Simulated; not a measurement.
# SrFeO2, PBE +U: a self-consistent calculation at fixed positions

Program: an electronic-structure code (development build), plane waves with its own PAW datasets. The cell is strained, with displaced atoms. It was generated, and needn't be a real material.

## Input

Lengths are in Å, energies in eV and positions fractional. Keys for the starting density, mixing and convergence are left out.

```yaml
crystal:
  lattice:
    - [3.957801, 0.023823, 0.000325]
    - [0.023823, 3.908893, -0.028635]
    - [0.000283, -0.024931, 3.418128]
  atoms:
    - { symbol: Sr, position: [0.495299, 0.505918, 0.526543] }
    - { symbol: Fe, position: [0.974298, 0.028367, 0.007634] }
    - { symbol: O, position: [0.507632, 0.996705, 0.982226] }
    - { symbol: O, position: [0.025433, 0.465334, 0.987847] }
kpoints:
  mp_grid: { grid: [5, 5, 5], shift: [0.5, 0.5, 0.0] }
magnetization:
  spin_polarized: true
scf:
  occupations: { method: methfessel_paxton, width: 0.0265 }
hamiltonian:
  pseudopotentials: { kind: paw }
  xc: pbe
  hubbard:
    projectors: all-electron-ortho-atomic
    sites:
      - { species: Fe, l: d, u_eff: 6.82 }
      - { species: O, l: p, u_eff: 3.79 }
basis:
  ecutwfc: 420
```

## Result

- Free energy: -9157.2200 eV per cell, -2289.3050 eV per atom (its zero depends on the PAW datasets)
- Energy extrapolated to zero smearing: -9157.2200 eV per cell
- Valence electrons: 38
- k-points at the start of the run: 63
- Spin: collinear
- Total spin moment of the cell: about 4.0 μB

Electrons near each atom are the smooth valence density's integral over a sphere (radii in Å: Sr 1.40, Fe 1.40, O 0.95). The spheres may overlap, only waves up to 11 Å⁻¹ are summed, and the values aren't ionic charges. The spin moments are the program's own, from other spheres that don't overlap.

| Atom | Electrons | Spin moment, μB |
|---|---|---|
| Sr 1 | 8.17 | 0.00 |
| Fe 2 | 16.26 | 3.11 |
| O 3 | 5.81 | 0.09 |
| O 4 | 5.86 | 0.09 |

Long-wave Fourier components of the smooth valence density, as its integral over the cell times exp(-iG·r), in electrons:

| h k l | d, Å | Re | Im |
|---|---|---|---|
| 1 0 0 | 3.958 | 6.36 | 1.30 |
| 0 1 0 | 3.908 | 6.53 | -3.08 |
| 0 0 1 | 3.418 | 16.6 | 1.27 |
| 1 1 0 | 2.798 | 6.35 | -0.36 |
| 1 -1 0 | 2.764 | 5.98 | 5.84 |
| 0 1 -1 | 2.592 | 14.0 | -1.79 |
| 1 0 1 | 2.587 | 14.0 | 0.04 |
| 1 0 -1 | 2.586 | 13.8 | 2.56 |
| 0 1 1 | 2.554 | 13.7 | -3.66 |
| 1 1 -1 | 2.176 | -0.56 | 0.40 |
| 1 -1 1 | 2.160 | -0.78 | 3.72 |
| 1 1 1 | 2.154 | -0.49 | -0.84 |
| 1 -1 -1 | 2.138 | -0.71 | 4.83 |
| 2 0 0 | 1.979 | 16.2 | 1.57 |

This state isn't known to be the ground state.
